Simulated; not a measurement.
# NdB6, PBE: a self-consistent calculation at fixed positions

Program: an electronic-structure code (development build), plane waves with its own PAW datasets. The cell matches entry 5910021 of the Crystallography Open Database, at 0.991 times its volume per atom.

## Input

Lengths are in Å, energies in eV and positions fractional. Keys for the starting density, mixing and convergence are left out.

```yaml
crystal:
  lattice:
    - [4.10620897, 0.0, 0.0]
    - [0.0, 4.10620897, 0.0]
    - [0.0, 0.0, 4.10620897]
  atoms:
    - { symbol: Nd, position: [0.0, 0.0, 0.0] }
    - { symbol: B, position: [0.5, 0.5, 0.207] }
    - { symbol: B, position: [0.5, 0.5, 0.793] }
    - { symbol: B, position: [0.207, 0.5, 0.5] }
    - { symbol: B, position: [0.793, 0.5, 0.5] }
    - { symbol: B, position: [0.5, 0.207, 0.5] }
    - { symbol: B, position: [0.5, 0.793, 0.5] }
kpoints:
  mp_grid: { grid: [5, 5, 5], shift: [0.5, 0.5, 0.5] }
magnetization:
  spin_polarized: true
scf:
  occupations: { method: fermi_dirac }
hamiltonian:
  pseudopotentials: { kind: paw }
  xc: pbe
basis:
  ecutwfc: 420
```

## Result

- Free energy: -8269.9636 eV per cell, -1181.4234 eV per atom (its zero depends on the PAW datasets)
- Energy extrapolated to zero smearing: -8269.8982 eV per cell
- Valence electrons: 32
- k-points at the start of the run: 63 (the crystal's symmetry wasn't imposed)
- Spin: collinear
- Total spin moment of the cell: about 3.4 μB

Electrons near each atom are the smooth valence density's integral over a sphere (radii in Å: Nd 1.40, B 1.15). The spheres may overlap, only waves up to 11 Å⁻¹ are summed, and the values aren't ionic charges. The spin moments are the program's own, from other spheres that don't overlap.

| Atom | Electrons | Spin moment, μB |
|---|---|---|
| Nd 1 | 11.53 | 3.33 |
| B 2 | 3.74 | 0.00 |
| B 3 | 3.74 | 0.00 |
| B 4 | 3.74 | 0.00 |
| B 5 | 3.74 | 0.00 |
| B 6 | 3.74 | 0.00 |
| B 7 | 3.74 | 0.00 |

Long-wave Fourier components of the smooth valence density, as its integral over the cell times exp(-iG·r), in electrons:

| h k l | d, Å | Re | Im |
|---|---|---|---|
| 0 0 1 | 4.106 | 1.93 | 0.00 |
| 0 1 0 | 4.106 | 1.93 | 0.00 |
| 1 0 0 | 4.106 | 1.93 | 0.00 |
| 0 1 1 | 2.904 | 7.60 | 0.00 |
| 0 1 -1 | 2.904 | 7.59 | 0.00 |
| 1 0 1 | 2.904 | 7.60 | 0.00 |
| 1 0 -1 | 2.904 | 7.59 | 0.00 |
| 1 1 0 | 2.904 | 7.60 | 0.00 |
| 1 -1 0 | 2.904 | 7.59 | 0.00 |
| 1 1 1 | 2.371 | 6.19 | 0.00 |
| 1 1 -1 | 2.371 | 6.19 | 0.00 |
| 1 -1 1 | 2.371 | 6.19 | 0.00 |
| 1 -1 -1 | 2.371 | 6.19 | 0.00 |
| 0 0 2 | 2.053 | 4.84 | 0.00 |

This state isn't known to be the ground state. An open f shell has many self-consistent states, and a run often ends in a higher one.
